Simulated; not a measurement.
# KYb2F7, PBE: a self-consistent calculation at fixed positions

Program: an electronic-structure code (development build), plane waves with its own PAW datasets. The cell is disordered. It was generated, and needn't be a real material.

## Input

Lengths are in Å, energies in eV and positions fractional. Keys for the starting density, mixing and convergence are left out.

```yaml
crystal:
  lattice:
    - [6.028341, 1.242758, -0.864318]
    - [0.711969, 5.894269, 1.566984]
    - [0.788216, 0.36151, 4.772809]
  atoms:
    - { symbol: K, position: [0.828578, 0.113951, 0.43132] }
    - { symbol: Yb, position: [0.243633, 0.462479, 0.029548] }
    - { symbol: Yb, position: [0.63427, 0.75765, 0.094388] }
    - { symbol: F, position: [0.357264, 0.591482, 0.48143] }
    - { symbol: F, position: [0.25399, 0.116065, 0.5512] }
    - { symbol: F, position: [0.98833, 0.226013, 0.882302] }
    - { symbol: F, position: [0.885356, 0.629786, 0.578596] }
    - { symbol: F, position: [0.123284, 0.405566, 0.559562] }
    - { symbol: F, position: [0.138418, 0.930952, 0.908537] }
    - { symbol: F, position: [0.621208, 0.21614, 0.895861] }
kpoints:
  mp_grid: { grid: [3, 3, 4], shift: [0.0, 0.5, 0.0] }
magnetization:
  spin_polarized: false
scf:
  occupations: { method: fermi_dirac }
  lower_state_search: "off"
hamiltonian:
  pseudopotentials: { kind: paw }
  xc: pbe
basis:
  ecutwfc: 420
```

## Result

- Free energy: -34783.7503 eV per cell, -3478.3750 eV per atom (its zero depends on the PAW datasets)
- Energy extrapolated to zero smearing: -34783.5711 eV per cell
- Valence electrons: 106
- k-points at the start of the run: 19
- Spin: not polarised

Electrons near each atom are the smooth valence density's integral over a sphere (radii in Å: K 1.40, Yb 1.40, F 0.96). The spheres may overlap, only waves up to 11 Å⁻¹ are summed, and the values aren't ionic charges.

| Atom | Electrons |
|---|---|
| K 1 | 7.85 |
| Yb 2 | 21.78 |
| Yb 3 | 21.82 |
| F 4 | 6.64 |
| F 5 | 6.60 |
| F 6 | 6.64 |
| F 7 | 6.63 |
| F 8 | 6.62 |
| F 9 | 6.61 |
| F 10 | 6.64 |

Long-wave Fourier components of the smooth valence density, as the integral over the cell of the density times exp(-iG·r), in electrons:

| h k l | d, Å | Re | Im |
|---|---|---|---|
| 1 0 0 | 5.975 | 1.85 | -11.0 |
| 0 1 0 | 5.552 | -15.8 | 1.23 |
| 1 1 0 | 4.769 | -14.6 | 4.76 |
| 0 0 1 | 4.551 | 20.7 | 0.86 |
| 0 1 1 | 4.326 | 9.47 | 11.3 |
| 1 1 1 | 3.792 | -4.01 | 9.68 |
| 1 0 -1 | 3.734 | -18.6 | -13.8 |
| 1 -1 0 | 3.605 | 15.1 | 34.0 |
| 1 0 1 | 3.517 | -4.59 | 12.0 |
| 1 -1 -1 | 3.273 | -6.67 | 25.5 |
| 0 1 -1 | 3.042 | -18.3 | 3.06 |
| 2 1 0 | 2.994 | 17.0 | -4.73 |
| 2 0 0 | 2.987 | -22.3 | -17.8 |
| 1 1 -1 | 2.949 | -4.51 | -1.03 |

This state isn't known to be the ground state.
